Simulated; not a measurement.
# Ba2EuPbO6, PBE: a self-consistent calculation at fixed positions

Program: an electronic-structure code (development build), plane waves with its own PAW datasets. The cell is a known structure type with other elements put in, then strained and with its atoms displaced. It was generated, and needn't be a real material.

## Input

Lengths are in Å, energies in eV and positions fractional. Keys for the starting density, mixing and convergence are left out.

```yaml
crystal:
  lattice:
    - [-0.060661, 4.453261, 4.340831]
    - [4.312972, -0.079676, 4.359847]
    - [4.2706, 4.429903, -0.037303]
  atoms:
    - { symbol: Ba, position: [0.242599, 0.257899, 0.260013] }
    - { symbol: Ba, position: [0.740563, 0.759393, 0.757444] }
    - { symbol: Eu, position: [0.501172, 0.506054, 0.499125] }
    - { symbol: Pb, position: [0.981838, 0.003409, 0.014487] }
    - { symbol: O, position: [0.747509, 0.251938, 0.247641] }
    - { symbol: O, position: [0.263372, 0.749777, 0.240499] }
    - { symbol: O, position: [0.260002, 0.742575, 0.761029] }
    - { symbol: O, position: [0.760727, 0.243816, 0.753192] }
    - { symbol: O, position: [0.259337, 0.264545, 0.732311] }
    - { symbol: O, position: [0.741086, 0.753464, 0.261571] }
kpoints:
  mp_grid: { grid: [4, 4, 4], shift: [0.0, 0.5, 0.0] }
magnetization:
  spin_polarized: false
scf:
  occupations: { method: fermi_dirac }
  lower_state_search: "off"
hamiltonian:
  pseudopotentials: { kind: paw }
  xc: pbe
basis:
  ecutwfc: 420
```

## Result

- Free energy: -35977.7548 eV per cell, -3597.7755 eV per atom (its zero depends on the PAW datasets)
- Energy extrapolated to zero smearing: -35977.3915 eV per cell
- Valence electrons: 87
- k-points at the start of the run: 32
- Spin: not polarised

Electrons near each atom are the smooth valence density's integral over a sphere (radii in Å: Ba 1.40, Eu 1.40, Pb 1.40, O 0.95). The spheres may overlap, only waves up to 11 Å⁻¹ are summed, and the values aren't ionic charges.

| Atom | Electrons |
|---|---|
| Ba 1 | 7.31 |
| Ba 2 | 7.31 |
| Eu 3 | 15.16 |
| Pb 4 | 12.18 |
| O 5 | 5.64 |
| O 6 | 5.58 |
| O 7 | 5.60 |
| O 8 | 5.60 |
| O 9 | 5.59 |
| O 10 | 5.64 |

Long-wave Fourier components of the smooth valence density, as its integral over the cell times exp(-iG·r), in electrons:

| h k l | d, Å | Re | Im |
|---|---|---|---|
| 0 1 0 | 5.121 | -3.09 | 0.29 |
| 1 0 0 | 5.093 | -3.98 | 1.30 |
| 0 0 1 | 5.057 | -2.90 | -1.03 |
| 1 1 1 | 5.000 | -1.78 | 0.51 |
| 1 0 1 | 4.480 | 21.7 | 0.48 |
| 1 1 0 | 4.369 | 21.7 | 0.32 |
| 0 1 1 | 4.321 | 21.6 | -0.13 |
| 0 1 -1 | 3.148 | 15.8 | 1.23 |
| 1 -1 0 | 3.147 | 15.7 | 3.95 |
| 2 1 1 | 3.108 | 15.5 | 1.27 |
| 1 0 -1 | 3.079 | 15.2 | 1.46 |
| 1 1 2 | 3.074 | 15.2 | -1.28 |
| 1 2 1 | 3.065 | 15.2 | -0.81 |
| 1 -1 1 | 2.713 | -4.02 | 0.01 |

This state isn't known to be the ground state.
